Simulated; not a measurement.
# Ba2S6Ta2, a composed functional: a self-consistent calculation at fixed positions

Program: an electronic-structure code (development build), plane waves with its own PAW datasets. The cell is strained, with displaced atoms. It was generated, and needn't be a real material.

## Input

Lengths are in Å, energies in eV and positions fractional. Keys for the starting density, mixing and convergence are left out.

```yaml
crystal:
  lattice:
    - [6.90265, -0.046498, -0.150915]
    - [-3.491594, 6.094022, -0.031993]
    - [-0.126622, -0.104101, 5.846058]
  atoms:
    - { symbol: Ba, position: [0.322123, 0.639948, 0.683789] }
    - { symbol: Ba, position: [0.711925, 0.278066, 0.268573] }
    - { symbol: S, position: [0.174941, 0.348119, 0.227549] }
    - { symbol: S, position: [0.884561, 0.169835, 0.739696] }
    - { symbol: S, position: [0.663993, 0.81625, 0.247292] }
    - { symbol: S, position: [0.824392, 0.630743, 0.742699] }
    - { symbol: S, position: [0.173391, 0.833428, 0.291343] }
    - { symbol: S, position: [0.327494, 0.13908, 0.730892] }
    - { symbol: Ta, position: [0.988289, 0.998394, 0.026433] }
    - { symbol: Ta, position: [0.022941, 0.007025, 0.462853] }
kpoints:
  mp_grid: { grid: [2, 2, 2], shift: [0, 0, 0] }
magnetization:
  spin_polarized: false
scf:
  occupations: { method: fermi_dirac }
hamiltonian:
  pseudopotentials: { kind: paw }
  xc:
    exchange: pbe
    correlation: pbe
    exx: { coeff: 0.383, omega: 0.141 }
basis:
  ecutwfc: 420
```

## Result

The hybrid ran on the mesh above. Its free energy and density were then corrected to a 3×3×3 mesh, by adding the change that a PBE run showed between the two meshes.

- Free energy: -37212.0900 eV per cell, -3721.2090 eV per atom (its zero depends on the PAW datasets)
- Valence electrons: 82
- k-points at the start of the run: 8
- Spin: not polarised

Electrons near each atom are the smooth valence density's integral over a sphere (radii in Å: Ba 1.40, S 1.32, Ta 1.40). The spheres may overlap, only waves up to 11 Å⁻¹ are summed, and the values aren't ionic charges.

| Atom | Electrons |
|---|---|
| Ba 1 | 7.30 |
| Ba 2 | 7.31 |
| S 3 | 5.51 |
| S 4 | 5.59 |
| S 5 | 5.53 |
| S 6 | 5.28 |
| S 7 | 5.60 |
| S 8 | 5.47 |
| Ta 9 | 11.29 |
| Ta 10 | 11.56 |

Long-wave Fourier components of the smooth valence density, as its integral over the cell times exp(-iG·r), in electrons:

| h k l | d, Å | Re | Im |
|---|---|---|---|
| 0 1 0 | 6.067 | 19.2 | -1.65 |
| 1 -1 0 | 6.034 | 16.7 | 2.97 |
| 1 0 0 | 5.959 | 21.9 | -1.39 |
| 0 0 1 | 5.839 | -5.24 | -4.30 |
| 1 0 -1 | 4.292 | -2.28 | 6.99 |
| 0 1 -1 | 4.285 | 2.24 | 3.99 |
| 1 -1 -1 | 4.240 | 1.82 | 2.17 |
| 1 -1 1 | 4.154 | 2.71 | 0.76 |
| 0 1 1 | 4.134 | -1.22 | -6.74 |
| 1 0 1 | 4.059 | 3.97 | 0.71 |
| 1 -2 0 | 3.511 | 15.2 | -4.48 |
| 1 1 0 | 3.467 | 16.8 | -2.34 |
| 2 -1 0 | 3.449 | 15.5 | -1.88 |
| 1 1 -1 | 3.053 | -4.01 | 4.67 |

This state isn't known to be the ground state.
